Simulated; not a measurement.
# B2Ru3Er, r2SCAN: a self-consistent calculation at fixed positions

Program: an electronic-structure code (development build), plane waves with its own PAW datasets. The cell matches entry 1510672 of the Crystallography Open Database, at 1.043 times its volume per atom.

## Input

Lengths are in Å, energies in eV and positions fractional. Keys for the starting density, mixing and convergence are left out.

```yaml
crystal:
  lattice:
    - [2.772196, 4.801583, 0.0]
    - [-2.772196, 4.801583, 0.0]
    - [0.0, 0.0, 3.059709]
  atoms:
    - { symbol: B, position: [0.3333, 0.3334, 0.0] }
    - { symbol: B, position: [0.6666, 0.6667, 0.0] }
    - { symbol: Ru, position: [0.5, 0.5, 0.5] }
    - { symbol: Ru, position: [0.5, 0.0, 0.5] }
    - { symbol: Ru, position: [0.0, 0.5, 0.5] }
    - { symbol: Er, position: [0.0, 0.0, 0.0] }
kpoints:
  mp_grid: { grid: [4, 4, 6], shift: [0.0, 0.0, 0.0] }
magnetization:
  spin_polarized: false
scf:
  occupations: { method: fermi_dirac }
  lower_state_search: standard
hamiltonian:
  pseudopotentials: { kind: paw }
  xc: r2scan
basis:
  ecutwfc: 500
```

## Result

- Free energy: -30084.5682 eV per cell, -5014.0947 eV per atom (its zero depends on the PAW datasets)
- Energy extrapolated to zero smearing: -30084.3465 eV per cell
- Valence electrons: 76
- k-points at the start of the run: 28
- Spin: not polarised

Electrons near each atom are the smooth valence density's integral over a sphere (radii in Å: B 1.15, Ru 1.40, Er 1.40). The spheres may overlap, only waves up to 11 Å⁻¹ are summed, and the values aren't ionic charges.

| Atom | Electrons |
|---|---|
| B 1 | 3.07 |
| B 2 | 3.07 |
| Ru 3 | 15.44 |
| Ru 4 | 15.44 |
| Ru 5 | 15.44 |
| Er 6 | 20.00 |

Long-wave Fourier components of the smooth valence density, as its integral over the cell times exp(-iG·r), in electrons:

| h k l | d, Å | Re | Im |
|---|---|---|---|
| 0 1 0 | 4.802 | 3.02 | 0.00 |
| 1 0 0 | 4.802 | 3.02 | 0.00 |
| 1 1 0 | 4.802 | 3.02 | 0.00 |
| 0 0 1 | 3.060 | -11.9 | 0.00 |
| 1 -1 0 | 2.772 | 7.00 | 0.00 |
| 1 2 0 | 2.772 | 6.99 | 0.00 |
| 2 1 0 | 2.772 | 6.99 | 0.00 |
| 0 1 1 | 2.580 | 20.2 | 0.00 |
| 0 1 -1 | 2.580 | 20.2 | 0.00 |
| 1 0 1 | 2.580 | 20.2 | 0.00 |
| 1 0 -1 | 2.580 | 20.2 | 0.00 |
| 1 1 1 | 2.580 | 20.2 | 0.00 |
| 1 1 -1 | 2.580 | 20.2 | 0.00 |
| 0 2 0 | 2.401 | 33.9 | 0.00 |

This state isn't known to be the ground state.
